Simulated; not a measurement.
# Bi2O8Li6, revPBE: a self-consistent calculation at fixed positions

Program: an electronic-structure code (development build), plane waves with its own PAW datasets. The cell is a known structure type with other elements put in, at an estimated volume. It was generated, and needn't be a real material.

## Input

Lengths are in Å, energies in eV and positions fractional. Keys for the starting density, mixing and convergence are left out.

```yaml
crystal:
  lattice:
    - [5.539034, 0.0, 0.0]
    - [0.0, 6.351063, 0.0]
    - [-1.898127, 0.0, 5.204026]
  atoms:
    - { symbol: Bi, position: [0.25, 0.8645, 0.0] }
    - { symbol: Bi, position: [0.75, 0.1355, 0.0] }
    - { symbol: O, position: [0.012, 0.6292, 0.749] }
    - { symbol: O, position: [0.488, 0.6292, 0.251] }
    - { symbol: O, position: [0.988, 0.3708, 0.251] }
    - { symbol: O, position: [0.512, 0.3708, 0.749] }
    - { symbol: O, position: [0.498, 0.1156, 0.227] }
    - { symbol: O, position: [0.002, 0.1156, 0.773] }
    - { symbol: O, position: [0.502, 0.8844, 0.773] }
    - { symbol: O, position: [0.998, 0.8844, 0.227] }
    - { symbol: Li, position: [0.75, 0.579, 0.0] }
    - { symbol: Li, position: [0.25, 0.421, 0.0] }
    - { symbol: Li, position: [0.75, 0.816, 0.5] }
    - { symbol: Li, position: [0.25, 0.184, 0.5] }
    - { symbol: Li, position: [0.75, 0.454, 0.5] }
    - { symbol: Li, position: [0.25, 0.546, 0.5] }
kpoints:
  mp_grid: { grid: [4, 3, 4], shift: [0.5, 0.0, 0.5] }
magnetization:
  spin_polarized: false
scf:
  occupations: { method: gaussian, width: 0.0251 }
  lower_state_search: "off"
hamiltonian:
  pseudopotentials: { kind: paw }
  xc: revpbe
basis:
  ecutwfc: 420
```

## Result

- Free energy: -30600.3320 eV per cell, -1912.5207 eV per atom (its zero depends on the PAW datasets)
- Energy extrapolated to zero smearing: -30600.3320 eV per cell
- Valence electrons: 96
- k-points at the start of the run: 16
- Spin: not polarised

Electrons near each atom are the smooth valence density's integral over a sphere (radii in Å: Bi 1.40, O 0.95, Li 1.40). The spheres may overlap, only waves up to 11 Å⁻¹ are summed, and the values aren't ionic charges.

| Atom | Electrons |
|---|---|
| Bi 1 | 12.96 |
| Bi 2 | 12.96 |
| O 3 | 5.64 |
| O 4 | 5.64 |
| O 5 | 5.64 |
| O 6 | 5.64 |
| O 7 | 5.60 |
| O 8 | 5.60 |
| O 9 | 5.60 |
| O 10 | 5.60 |
| Li 11 | 3.05 |
| Li 12 | 3.05 |
| Li 13 | 3.00 |
| Li 14 | 3.00 |
| Li 15 | 3.12 |
| Li 16 | 3.12 |

Long-wave Fourier components of the smooth valence density, as the integral over the cell of the density times exp(-iG·r), in electrons:

| h k l | d, Å | Re | Im |
|---|---|---|---|
| 0 1 0 | 6.351 | 10.3 | 0.00 |
| 0 0 1 | 5.204 | 21.3 | 0.00 |
| 0 1 1 | 4.025 | 14.0 | 0.00 |
| 0 1 -1 | 4.025 | 14.0 | 0.00 |
| 1 1 0 | 4.025 | 11.1 | 0.00 |
| 1 -1 0 | 4.025 | -11.1 | 0.00 |
| 1 1 -1 | 3.693 | 16.2 | 0.00 |
| 1 -1 -1 | 3.693 | -16.2 | 0.00 |
| 0 2 0 | 3.175 | 1.79 | 0.00 |
| 1 1 1 | 2.840 | 10.2 | 0.00 |
| 1 -1 1 | 2.840 | -10.2 | 0.00 |
| 2 0 -1 | 2.732 | -11.2 | 0.00 |
| 0 2 1 | 2.711 | -0.09 | 0.00 |
| 0 2 -1 | 2.711 | -0.09 | 0.00 |

This state isn't known to be the ground state.
